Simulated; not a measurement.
# C2Sr2Ag2, a composed functional: a self-consistent calculation at fixed positions

Program: an electronic-structure code (development build), plane waves with its own PAW datasets. The cell is a known structure type with other elements put in, then strained and with its atoms displaced. It was generated, and needn't be a real material.

## Input

Lengths are in Å, energies in eV and positions fractional. Keys for the starting density, mixing and convergence are left out.

```yaml
crystal:
  lattice:
    - [4.153743, -0.039752, 0.02327]
    - [-2.111298, 3.635907, -0.013817]
    - [0.043436, -0.004703, 7.876811]
  atoms:
    - { symbol: C, position: [0.405168, 0.693187, 0.231471] }
    - { symbol: C, position: [0.655224, 0.369284, 0.735346] }
    - { symbol: Sr, position: [0.042205, 0.965849, 0.994924] }
    - { symbol: Sr, position: [0.913479, 0.972109, 0.493419] }
    - { symbol: Ag, position: [0.251778, 0.639175, 0.752764] }
    - { symbol: Ag, position: [0.661994, 0.327651, 0.228689] }
kpoints:
  mp_grid: { grid: [5, 5, 3], shift: [0.5, 0.5, 0.5] }
magnetization:
  spin_polarized: false
scf:
  occupations: { method: fermi_dirac }
  lower_state_search: "off"
hamiltonian:
  pseudopotentials: { kind: paw }
  xc: { exchange: slater, correlation: pbe }
basis:
  ecutwfc: 420
```

## Result

- Free energy: -22083.3161 eV per cell, -3680.5527 eV per atom (its zero depends on the PAW datasets)
- Energy extrapolated to zero smearing: -22083.2215 eV per cell
- Valence electrons: 66
- k-points at the start of the run: 38
- Spin: not polarised

Electrons near each atom are the smooth valence density's integral over a sphere (radii in Å: C 1.06, Sr 1.40, Ag 1.40). The spheres may overlap, only waves up to 11 Å⁻¹ are summed, and the values aren't ionic charges.

| Atom | Electrons |
|---|---|
| C 1 | 3.26 |
| C 2 | 3.27 |
| Sr 3 | 8.14 |
| Sr 4 | 8.07 |
| Ag 5 | 18.19 |
| Ag 6 | 18.16 |

Long-wave Fourier components of the smooth valence density, as its integral over the cell times exp(-iG·r), in electrons:

| h k l | d, Å | Re | Im |
|---|---|---|---|
| 0 0 1 | 7.876 | 2.79 | 0.08 |
| 0 0 2 | 3.938 | -22.6 | -3.73 |
| 1 -1 0 | 3.631 | -8.90 | -3.63 |
| 0 1 0 | 3.615 | -7.49 | 1.11 |
| 1 0 0 | 3.572 | -1.19 | 0.05 |
| 1 -1 1 | 3.311 | -16.4 | -8.61 |
| 0 1 -1 | 3.287 | 16.8 | 2.49 |
| 1 -1 -1 | 3.285 | 13.7 | -1.59 |
| 0 1 1 | 3.285 | -18.7 | -3.98 |
| 1 0 1 | 3.264 | 20.8 | 4.38 |
| 1 0 -1 | 3.242 | -21.6 | -10.4 |
| 1 -1 2 | 2.683 | 19.6 | 3.68 |
| 0 1 -2 | 2.665 | 25.0 | 0.01 |
| 0 1 2 | 2.662 | 19.1 | 4.23 |

This state isn't known to be the ground state.
